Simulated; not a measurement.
# Pb3O8V2, r2SCAN: a self-consistent calculation at fixed positions

Program: an electronic-structure code (development build), plane waves with its own PAW datasets. The cell is strained, with displaced atoms. It was generated, and needn't be a real material.

## Input

Lengths are in Å, energies in eV and positions fractional. Keys for the starting density, mixing and convergence are left out.

```yaml
crystal:
  lattice:
    - [8.04374375, -0.05659465, 0.00644737]
    - [5.54388747, 5.5274493, 0.02609632]
    - [5.5721607, 2.26156023, 5.20399632]
  atoms:
    - { symbol: Pb, position: [0.00075507, 0.00409546, 0.98788297] }
    - { symbol: O, position: [0.33447762, 0.34481348, 0.32466885] }
    - { symbol: O, position: [0.66440305, 0.66571728, 0.65770872] }
    - { symbol: O, position: [0.27706334, 0.28712072, 0.75535066] }
    - { symbol: O, position: [0.7525297, 0.28003311, 0.28706808] }
    - { symbol: O, position: [0.29568731, 0.74531607, 0.28645973] }
    - { symbol: O, position: [0.72827917, 0.7236344, 0.23666654] }
    - { symbol: O, position: [0.71934728, 0.24829122, 0.72433736] }
    - { symbol: O, position: [0.24072923, 0.73597382, 0.69846688] }
    - { symbol: Pb, position: [0.20560472, 0.21751546, 0.20519972] }
    - { symbol: Pb, position: [0.78035422, 0.79903259, 0.78443398] }
    - { symbol: V, position: [0.40727374, 0.41703545, 0.40930674] }
    - { symbol: V, position: [0.57705617, 0.57663381, 0.59426522] }
kpoints:
  mp_grid: { grid: [4, 4, 4], shift: [0.0, 0.0, 0.5] }
magnetization:
  spin_polarized: false
scf:
  occupations: { method: fermi_dirac }
  lower_state_search: "off"
hamiltonian:
  pseudopotentials: { kind: paw }
  xc: r2scan
basis:
  ecutwfc: 500
```

## Result

- Free energy: -46148.2289 eV per cell, -3549.8638 eV per atom (its zero depends on the PAW datasets)
- Energy extrapolated to zero smearing: -46148.2289 eV per cell
- Valence electrons: 116
- k-points at the start of the run: 32
- Spin: not polarised

Electrons near each atom are the smooth valence density's integral over a sphere (radii in Å: Pb 1.40, O 0.95, V 1.40). The spheres may overlap, only waves up to 11 Å⁻¹ are summed, and the values aren't ionic charges.

| Atom | Electrons |
|---|---|
| Pb 1 | 11.57 |
| O 2 | 5.75 |
| O 3 | 5.66 |
| O 4 | 5.61 |
| O 5 | 5.60 |
| O 6 | 5.69 |
| O 7 | 5.58 |
| O 8 | 5.71 |
| O 9 | 5.63 |
| Pb 10 | 11.60 |
| Pb 11 | 11.59 |
| V 12 | 14.62 |
| V 13 | 14.38 |

Long-wave Fourier components of the smooth valence density, as its integral over the cell times exp(-iG·r), in electrons:

| h k l | d, Å | Re | Im |
|---|---|---|---|
| 1 1 1 | 7.100 | -6.13 | 0.81 |
| 1 0 0 | 5.221 | -12.3 | -0.57 |
| 0 0 1 | 5.191 | -12.0 | 0.79 |
| 0 1 0 | 5.082 | -12.3 | -0.55 |
| 1 0 1 | 4.785 | 7.17 | 0.95 |
| 1 1 0 | 4.778 | 8.78 | 0.60 |
| 0 1 1 | 4.720 | 8.18 | 0.64 |
| 2 1 1 | 3.831 | -4.43 | 1.39 |
| 1 1 2 | 3.777 | -4.52 | 1.02 |
| 1 2 1 | 3.690 | -4.51 | -0.39 |
| 2 2 2 | 3.550 | -20.4 | 0.10 |
| 2 1 2 | 3.366 | 30.0 | 2.15 |
| 2 2 1 | 3.330 | 29.9 | 2.34 |
| 1 2 2 | 3.283 | 30.7 | 2.36 |

This state isn't known to be the ground state.
